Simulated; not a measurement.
# B4Tm2, r2SCAN: a self-consistent calculation at fixed positions

Program: an electronic-structure code (development build), plane waves with its own PAW datasets. The cell is a slab in vacuum. It was generated, and needn't be a real material.

## Input

Lengths are in Å, energies in eV and positions fractional. Keys for the starting density, mixing and convergence are left out.

```yaml
crystal:
  lattice:
    - [3.128428, 0.0, 0.0]
    - [1.590457, -2.71566, 0.0]
    - [0.0, 0.0, 22.46258114]
  atoms:
    - { symbol: B, position: [0.334821, 0.346441, 0.45866518] }
    - { symbol: B, position: [0.3205, 0.34532, 0.62159291] }
    - { symbol: B, position: [0.673224, 0.652353, 0.45794967] }
    - { symbol: B, position: [0.662953, 0.690892, 0.61972835] }
    - { symbol: Tm, position: [0.978936, 0.007322, 0.37840709], spin: 2.0 }
    - { symbol: Tm, position: [0.00075, 0.014427, 0.54190554], spin: -2.0 }
kpoints:
  mp_grid: { grid: [7, 7, 1], shift: [0.0, 0.5, 0.0] }
magnetization:
  spin_polarized: true
scf:
  occupations: { method: methfessel_paxton, width: 0.0132 }
hamiltonian:
  pseudopotentials: { kind: paw }
  xc: r2scan
efield:
  axis: 3
  dipole_correction: true
basis:
  ecutwfc: 500
```

## Result

- Free energy: -26472.0970 eV per cell, -4412.0162 eV per atom (its zero depends on the PAW datasets)
- Energy extrapolated to zero smearing: -26472.0970 eV per cell
- Valence electrons: 58
- k-points at the start of the run: 25
- Spin: collinear
- Total spin moment of the cell: about -0.2 μB

Electrons near each atom are the smooth valence density's integral over a sphere (radii in Å: B 1.15, Tm 1.40). The spheres may overlap, only waves up to 11 Å⁻¹ are summed, and the values aren't ionic charges. The spin moments are the program's own, from other spheres that don't overlap.

| Atom | Electrons | Spin moment, μB |
|---|---|---|
| B 1 | 3.29 | 0.00 |
| B 2 | 3.03 | -0.01 |
| B 3 | 3.29 | 0.00 |
| B 4 | 3.08 | 0.00 |
| Tm 5 | 21.17 | 1.67 |
| Tm 6 | 21.28 | -1.86 |

Long-wave Fourier components of the smooth valence density, as its integral over the cell times exp(-iG·r), in electrons:

| h k l | d, Å | Re | Im |
|---|---|---|---|
| 0 0 1 | 22.463 | -48.5 | -7.28 |
| 0 0 2 | 11.231 | 25.4 | 8.18 |
| 0 0 3 | 7.487 | -1.35 | -0.65 |
| 0 0 4 | 5.616 | -12.5 | -12.0 |
| 0 0 5 | 4.492 | 12.4 | 23.3 |
| 0 0 6 | 3.744 | -3.29 | -27.7 |
| 0 0 7 | 3.209 | -6.10 | 23.2 |
| 0 0 8 | 2.808 | 8.54 | -12.6 |
| 1 1 0 | 2.722 | 26.9 | -0.06 |
| 0 1 0 | 2.716 | 26.8 | -1.87 |
| 1 1 1 | 2.702 | -21.4 | -6.47 |
| 1 1 -1 | 2.702 | -23.8 | 7.23 |
| 1 0 0 | 2.700 | 26.9 | 1.87 |
| 0 1 1 | 2.696 | -22.7 | -4.95 |

This state isn't known to be the ground state. An open f shell has many self-consistent states, and a run often ends in a higher one.
